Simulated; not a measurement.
# F6Cd, PBE: a self-consistent calculation at fixed positions

Program: an electronic-structure code (development build), plane waves with its own PAW datasets. The system is an isolated atom, molecule or cluster in a periodic box.

## Input

Lengths are in Å, energies in eV and positions fractional. Keys for the starting density, mixing and convergence are left out.

```yaml
crystal:
  lattice:
    - [13.021256, 0.0, 0.0]
    - [0.0, 13.895158, 0.0]
    - [0.0, 0.0, 12.989312]
  atoms:
    - { symbol: F, position: [0.37308059, 0.493750177, 0.397078358] }
    - { symbol: F, position: [0.602459431, 0.492201544, 0.373998094] }
    - { symbol: F, position: [0.500528623, 0.349616598, 0.512150966] }
    - { symbol: F, position: [0.62691941, 0.51063744, 0.599727122] }
    - { symbol: F, position: [0.400334995, 0.506198259, 0.626001906] }
    - { symbol: F, position: [0.502413268, 0.650383402, 0.486672801] }
    - { symbol: Cd, position: [0.500258612, 0.501467279, 0.501537576] }
kpoints:
  mp_grid: { grid: [1, 1, 1], shift: [0.0, 0.0, 0.0] }
magnetization:
  spin_polarized: false
scf:
  occupations: { method: fermi_dirac, width: 0.0264 }
  lower_state_search: "off"
hamiltonian:
  pseudopotentials: { kind: paw }
  xc: pbe
basis:
  ecutwfc: 420
```

## Result

- Free energy: -13090.1580 eV per cell, -1870.0226 eV per atom (its zero depends on the PAW datasets)
- Energy extrapolated to zero smearing: -13090.0982 eV per cell
- Valence electrons: 62
- k-points at the start of the run: 1
- Spin: not polarised

Electrons near each atom are the smooth valence density's integral over a sphere (radii in Å: F 0.96, Cd 1.40). The spheres may overlap, only waves up to 11 Å⁻¹ are summed, and the values aren't ionic charges.

| Atom | Electrons |
|---|---|
| F 1 | 6.43 |
| F 2 | 6.43 |
| F 3 | 6.44 |
| F 4 | 6.45 |
| F 5 | 6.45 |
| F 6 | 6.45 |
| Cd 7 | 18.76 |

Long-wave Fourier components of the smooth valence density, as its integral over the cell times exp(-iG·r), in electrons:

| h k l | d, Å | Re | Im |
|---|---|---|---|
| 0 1 0 | 13.895 | -55.1 | 0.30 |
| 1 0 0 | 13.021 | -53.9 | 0.26 |
| 0 0 1 | 12.989 | -53.9 | 0.02 |
| 1 1 0 | 9.501 | 47.0 | -0.44 |
| 1 -1 0 | 9.501 | 47.5 | 0.06 |
| 0 1 1 | 9.489 | 47.3 | -0.32 |
| 0 1 -1 | 9.489 | 47.3 | -0.24 |
| 1 0 1 | 9.196 | 47.6 | -0.39 |
| 1 0 -1 | 9.196 | 47.7 | -0.18 |
| 1 1 1 | 7.669 | -41.2 | 0.48 |
| 1 1 -1 | 7.669 | -40.8 | 0.43 |
| 1 -1 1 | 7.669 | -41.2 | 0.20 |
| 1 -1 -1 | 7.669 | -41.8 | -0.23 |
| 0 2 0 | 6.948 | 40.3 | -0.56 |

This state isn't known to be the ground state.
